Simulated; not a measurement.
# YOs2Si2, PBE: a self-consistent calculation at fixed positions

Program: an electronic-structure code (development build), plane waves with its own PAW datasets. The cell is strained, with displaced atoms. It was generated, and needn't be a real material.

## Input

Lengths are in Å, energies in eV and positions fractional. Keys for the starting density, mixing and convergence are left out.

```yaml
crystal:
  lattice:
    - [-0.077937, 4.098859, 0.026397]
    - [4.18626, -0.077937, 0.006138]
    - [2.04697, 1.979532, -4.88224]
  atoms:
    - { symbol: "Y", position: [0.987681, 0.014977, 0.973921] }
    - { symbol: Os, position: [0.757568, 0.214615, 0.562359] }
    - { symbol: Os, position: [0.23291, 0.641002, 0.496738] }
    - { symbol: Si, position: [0.341729, 0.275327, 0.326702] }
    - { symbol: Si, position: [0.624478, 0.576671, 0.764681] }
kpoints:
  mp_grid: { grid: [5, 5, 4], shift: [0.0, 0.5, 0.0] }
magnetization:
  spin_polarized: false
scf:
  occupations: { method: fermi_dirac }
  lower_state_search: "off"
hamiltonian:
  pseudopotentials: { kind: paw }
  xc: pbe
basis:
  ecutwfc: 420
```

## Result

- Free energy: -27889.7948 eV per cell, -5577.9590 eV per atom (its zero depends on the PAW datasets)
- Energy extrapolated to zero smearing: -27889.7567 eV per cell
- Valence electrons: 51
- k-points at the start of the run: 51
- Spin: not polarised

Electrons near each atom are the smooth valence density's integral over a sphere (radii in Å: Y 1.40, Os 1.40, Si 1.40). The spheres may overlap, only waves up to 11 Å⁻¹ are summed, and the values aren't ionic charges.

| Atom | Electrons |
|---|---|
| Y 1 | 9.00 |
| Os 2 | 15.52 |
| Os 3 | 15.49 |
| Si 4 | 4.59 |
| Si 5 | 4.20 |

Long-wave Fourier components of the smooth valence density, as its integral over the cell times exp(-iG·r), in electrons:

| h k l | d, Å | Re | Im |
|---|---|---|---|
| 0 0 1 | 4.898 | -17.7 | 6.25 |
| 0 1 0 | 3.852 | 0.11 | -3.94 |
| 0 1 1 | 3.843 | 13.5 | 2.57 |
| 1 0 0 | 3.797 | 6.04 | 0.32 |
| 1 0 1 | 3.762 | -2.07 | 3.02 |
| 1 -1 0 | 2.984 | -9.22 | 7.62 |
| 1 1 1 | 2.873 | -7.71 | -3.19 |
| 0 1 -1 | 2.578 | 5.39 | -0.03 |
| 0 1 2 | 2.570 | -3.81 | 0.14 |
| 1 0 -1 | 2.570 | 7.23 | 0.47 |
| 1 -1 -1 | 2.556 | 17.7 | -3.27 |
| 1 -1 1 | 2.540 | 16.0 | -7.08 |
| 1 0 2 | 2.538 | 11.5 | -1.24 |
| 1 1 0 | 2.491 | 16.1 | 6.26 |

This state isn't known to be the ground state.
